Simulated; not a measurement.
# F4Yb2Na2, r2SCAN: a self-consistent calculation at fixed positions

Program: an electronic-structure code (development build), plane waves with its own PAW datasets. The cell is a known structure type with other elements put in, at an estimated volume. It was generated, and needn't be a real material.

## Input

Lengths are in Å, energies in eV and positions fractional. Keys for the starting density, mixing and convergence are left out.

```yaml
crystal:
  lattice:
    - [0.0, 4.605627, 0.0]
    - [4.605627, 0.0, 0.0]
    - [2.302814, 2.302814, -5.197401]
  atoms:
    - { symbol: F, position: [0.219, 0.219, 0.562] }
    - { symbol: F, position: [0.969, 0.469, 0.062] }
    - { symbol: F, position: [0.531, 0.031, 0.938] }
    - { symbol: F, position: [0.781, 0.781, 0.438] }
    - { symbol: Yb, position: [0.0, 0.0, 0.0] }
    - { symbol: Yb, position: [0.75, 0.25, 0.5] }
    - { symbol: Na, position: [0.5, 0.5, 0.0] }
    - { symbol: Na, position: [0.25, 0.75, 0.5] }
kpoints:
  mp_grid: { grid: [4, 4, 4], shift: [0.0, 0.0, 0.5] }
magnetization:
  spin_polarized: false
scf:
  occupations: { method: fermi_dirac }
  lower_state_search: standard
hamiltonian:
  pseudopotentials: { kind: paw }
  xc: r2scan
basis:
  ecutwfc: 500
```

## Result

- Free energy: -33836.0988 eV per cell, -4229.5123 eV per atom (its zero depends on the PAW datasets)
- Energy extrapolated to zero smearing: -33836.0606 eV per cell
- Valence electrons: 94
- k-points at the start of the run: 11
- Spin: not polarised

Electrons near each atom are the smooth valence density's integral over a sphere (radii in Å: F 0.96, Yb 1.40, Na 1.40). The spheres may overlap, only waves up to 11 Å⁻¹ are summed, and the values aren't ionic charges.

| Atom | Electrons |
|---|---|
| F 1 | 6.78 |
| F 2 | 6.78 |
| F 3 | 6.78 |
| F 4 | 6.78 |
| Yb 5 | 22.28 |
| Yb 6 | 22.28 |
| Na 7 | 8.51 |
| Na 8 | 8.51 |

Long-wave Fourier components of the smooth valence density, as its integral over the cell times exp(-iG·r), in electrons:

| h k l | d, Å | Re | Im |
|---|---|---|---|
| 0 1 0 | 4.211 | 14.2 | -14.2 |
| 1 0 0 | 4.211 | 14.2 | 14.2 |
| 0 1 1 | 4.211 | 14.2 | 14.2 |
| 1 0 1 | 4.211 | 14.2 | -14.2 |
| 0 1 -1 | 2.769 | 3.58 | 3.58 |
| 1 0 -1 | 2.769 | 3.58 | -3.58 |
| 0 1 2 | 2.769 | 3.58 | -3.58 |
| 1 0 2 | 2.769 | 3.58 | 3.58 |
| 1 1 0 | 2.760 | 25.0 | 0.00 |
| 1 1 2 | 2.760 | 25.0 | 0.00 |
| 1 -1 1 | 2.760 | 25.0 | 0.00 |
| 1 -1 -1 | 2.760 | 25.0 | 0.00 |
| 0 0 2 | 2.599 | 57.0 | 0.00 |
| 0 2 1 | 2.303 | 57.7 | 0.00 |

This state isn't known to be the ground state.
